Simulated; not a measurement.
# Sc2As2, a composed functional: a self-consistent calculation at fixed positions

Program: an electronic-structure code (development build), plane waves with its own PAW datasets. The cell is strained, with displaced atoms. It was generated, and needn't be a real material.

## Input

Lengths are in Å, energies in eV and positions fractional. Keys for the starting density, mixing and convergence are left out.

```yaml
crystal:
  lattice:
    - [-2.69178, 5.484878, 2.802819]
    - [2.638251, 0.002881, 2.743527]
    - [2.746055, 2.822038, -0.104923]
  atoms:
    - { symbol: Sc, position: [0.994696, 0.007541, 0.982251] }
    - { symbol: Sc, position: [0.501657, 0.505179, 0.998503] }
    - { symbol: As, position: [0.243035, 0.739879, 0.519822] }
    - { symbol: As, position: [0.74769, 0.25334, 0.492931] }
kpoints:
  mp_grid: { grid: [3, 5, 5], shift: [0.5, 0.5, 0.0] }
magnetization:
  spin_polarized: false
scf:
  occupations: { method: fermi_dirac }
  lower_state_search: "off"
hamiltonian:
  pseudopotentials: { kind: paw }
  xc: { exchange: { pbe: 0.56, b88: 0.44 }, correlation: pbe }
basis:
  ecutwfc: 420
```

## Result

- Free energy: -14003.2223 eV per cell, -3500.8056 eV per atom (its zero depends on the PAW datasets)
- Energy extrapolated to zero smearing: -14003.2123 eV per cell
- Valence electrons: 52
- k-points at the start of the run: 38
- Spin: not polarised

Electrons near each atom are the smooth valence density's integral over a sphere (radii in Å: Sc 1.40, As 1.40). The spheres may overlap, only waves up to 11 Å⁻¹ are summed, and the values aren't ionic charges.

| Atom | Electrons |
|---|---|
| Sc 1 | 9.53 |
| Sc 2 | 9.50 |
| As 3 | 14.24 |
| As 4 | 14.27 |

Long-wave Fourier components of the smooth valence density, as its integral over the cell times exp(-iG·r), in electrons:

| h k l | d, Å | Re | Im |
|---|---|---|---|
| 1 0 0 | 6.367 | 0.40 | 0.42 |
| 1 0 1 | 3.414 | 1.47 | 1.00 |
| 0 1 0 | 3.340 | -0.92 | -0.13 |
| 0 0 1 | 3.305 | -7.91 | 1.70 |
| 0 1 1 | 3.255 | -0.91 | 0.61 |
| 2 0 0 | 3.183 | -7.81 | -0.93 |
| 1 1 1 | 3.143 | -7.82 | 0.20 |
| 1 -1 0 | 3.135 | -7.80 | 0.51 |
| 1 1 0 | 2.808 | 31.1 | 0.63 |
| 2 0 1 | 2.780 | 30.8 | 1.32 |
| 1 -1 -1 | 2.702 | 30.0 | 0.79 |
| 1 0 -1 | 2.611 | -1.82 | -0.46 |
| 2 1 1 | 2.521 | 0.20 | 0.95 |
| 2 -1 0 | 2.476 | 0.20 | 0.55 |

This state isn't known to be the ground state.
